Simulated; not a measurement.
# N2H12Ga2, a composed functional: a self-consistent calculation at fixed positions

Program: an electronic-structure code (development build), plane waves with its own PAW datasets. The cell is a known structure type with other elements put in, then strained and with its atoms displaced. It was generated, and needn't be a real material.

## Input

Lengths are in Å, energies in eV and positions fractional. Keys for the starting density, mixing and convergence are left out.

```yaml
crystal:
  lattice:
    - [5.415477, 0.058043, 0.233436]
    - [0.052578, 5.026743, -0.005256]
    - [0.215739, -0.005362, 5.390772]
  atoms:
    - { symbol: "N", position: [0.993422, 0.236634, 0.31927] }
    - { symbol: "N", position: [0.495355, 0.753911, 0.809656] }
    - { symbol: H, position: [0.008426, 0.447359, 0.343439] }
    - { symbol: H, position: [0.491248, 0.565778, 0.841707] }
    - { symbol: H, position: [0.155622, 0.156591, 0.400743] }
    - { symbol: H, position: [0.370642, 0.838714, 0.896935] }
    - { symbol: H, position: [0.855109, 0.150794, 0.387888] }
    - { symbol: H, position: [0.631481, 0.847717, 0.89399] }
    - { symbol: Ga, position: [0.005347, 0.17264, 0.004471] }
    - { symbol: Ga, position: [0.506196, 0.836773, 0.499108] }
    - { symbol: H, position: [0.006935, 0.969467, 0.951232] }
    - { symbol: H, position: [0.509678, 0.047187, 0.433647] }
    - { symbol: H, position: [0.187001, 0.255924, 0.902248] }
    - { symbol: H, position: [0.312926, 0.733048, 0.386368] }
    - { symbol: H, position: [0.828469, 0.249321, 0.908798] }
    - { symbol: H, position: [0.685229, 0.752531, 0.398874] }
kpoints:
  mp_grid: { grid: [4, 4, 4], shift: [0.0, 0.5, 0.0] }
magnetization:
  spin_polarized: false
scf:
  occupations: { method: fermi_dirac, width: 0.0337 }
  lower_state_search: "off"
hamiltonian:
  pseudopotentials: { kind: paw }
  xc: { exchange: { slater: 0.2, rpw86: 0.8 }, correlation: pbesol }
basis:
  ecutwfc: 420
```

## Result

- Free energy: -8529.5254 eV per cell, -533.0953 eV per atom (its zero depends on the PAW datasets)
- Energy extrapolated to zero smearing: -8529.5254 eV per cell
- Valence electrons: 48
- k-points at the start of the run: 32
- Spin: not polarised

Electrons near each atom are the smooth valence density's integral over a sphere (radii in Å: N 1.02, H 0.66, Ga 1.40). The spheres may overlap, only waves up to 11 Å⁻¹ are summed, and the values aren't ionic charges.

| Atom | Electrons |
|---|---|
| N 1 | 5.67 |
| N 2 | 5.86 |
| H 3 | 0.84 |
| H 4 | 1.05 |
| H 5 | 0.83 |
| H 6 | 1.24 |
| H 7 | 1.15 |
| H 8 | 0.94 |
| Ga 9 | 14.59 |
| Ga 10 | 14.36 |
| H 11 | 1.21 |
| H 12 | 1.09 |
| H 13 | 1.00 |
| H 14 | 0.81 |
| H 15 | 0.99 |
| H 16 | 1.05 |

Long-wave Fourier components of the smooth valence density, as its integral over the cell times exp(-iG·r), in electrons:

| h k l | d, Å | Re | Im |
|---|---|---|---|
| 1 0 0 | 5.401 | -0.03 | -0.03 |
| 0 0 1 | 5.377 | -0.10 | -0.49 |
| 0 1 0 | 5.026 | 13.4 | -0.33 |
| 1 0 1 | 3.979 | 18.6 | -9.25 |
| 1 1 0 | 3.719 | -0.69 | -27.9 |
| 0 1 -1 | 3.678 | 6.61 | -14.3 |
| 0 1 1 | 3.665 | -7.66 | -15.1 |
| 1 0 -1 | 3.661 | 17.4 | 7.00 |
| 1 -1 0 | 3.641 | 0.10 | 28.1 |
| 1 1 1 | 3.140 | 10.5 | -0.49 |
| 1 -1 1 | 3.100 | 10.3 | 0.33 |
| 1 1 -1 | 2.983 | 10.2 | -1.01 |
| 1 -1 -1 | 2.936 | 9.82 | -0.51 |
| 2 0 0 | 2.700 | 23.5 | -0.81 |

This state isn't known to be the ground state.
